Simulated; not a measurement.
# Si2S4, BLYP: a self-consistent calculation at fixed positions

Program: an electronic-structure code (development build), plane waves with its own PAW datasets. The cell matches entry 1010409 of the Crystallography Open Database, at 0.973 times its volume per atom.

## Input

Lengths are in Å, energies in eV and positions fractional. Keys for the starting density, mixing and convergence are left out.

```yaml
crystal:
  lattice:
    - [0.0, 0.0, 5.490144]
    - [4.741939, -2.799577, 2.745072]
    - [4.741939, 2.799577, -2.745072]
  atoms:
    - { symbol: Si, position: [0.25, 0.0, 0.0] }
    - { symbol: Si, position: [0.75, 0.0, 0.0] }
    - { symbol: S, position: [0.217, 0.9, 0.334] }
    - { symbol: S, position: [0.783, 0.1, 0.666] }
    - { symbol: S, position: [0.283, 0.334, 0.9] }
    - { symbol: S, position: [0.717, 0.666, 0.1] }
kpoints:
  mp_grid: { grid: [5, 4, 4], shift: [0.0, 0.5, 0.5] }
magnetization:
  spin_polarized: false
scf:
  occupations: { method: fermi_dirac }
  lower_state_search: "off"
hamiltonian:
  pseudopotentials: { kind: paw }
  xc: blyp
basis:
  ecutwfc: 420
```

## Result

- Free energy: -4909.1506 eV per cell, -818.1918 eV per atom (its zero depends on the PAW datasets)
- Energy extrapolated to zero smearing: -4909.1506 eV per cell
- Valence electrons: 32
- k-points at the start of the run: 26
- Spin: not polarised

Electrons near each atom are the smooth valence density's integral over a sphere (radii in Å: Si 1.40, S 1.32). The spheres may overlap, only waves up to 11 Å⁻¹ are summed, and the values aren't ionic charges.

| Atom | Electrons |
|---|---|
| Si 1 | 4.10 |
| Si 2 | 4.10 |
| S 3 | 5.49 |
| S 4 | 5.49 |
| S 5 | 5.49 |
| S 6 | 5.49 |

Long-wave Fourier components of the smooth valence density, as its integral over the cell times exp(-iG·r), in electrons:

| h k l | d, Å | Re | Im |
|---|---|---|---|
| 0 0 1 | 4.822 | 7.25 | 0.00 |
| 0 1 0 | 4.822 | 7.25 | 0.00 |
| 0 1 1 | 4.742 | 6.36 | 0.00 |
| 1 0 -2 | 3.021 | -10.4 | 0.00 |
| 1 1 1 | 3.021 | -10.4 | 0.00 |
| 1 2 0 | 3.021 | 10.4 | 0.00 |
| 1 -1 -1 | 3.021 | 10.4 | 0.00 |
| 0 1 -1 | 2.800 | -6.50 | 0.00 |
| 0 1 2 | 2.753 | 0.28 | 0.00 |
| 0 2 1 | 2.753 | 0.28 | 0.00 |
| 2 1 -1 | 2.745 | 7.85 | 0.00 |
| 1 0 1 | 2.412 | -2.08 | 0.00 |
| 1 1 -2 | 2.412 | -2.08 | 0.00 |
| 1 2 -1 | 2.412 | 2.08 | 0.00 |

This state isn't known to be the ground state.
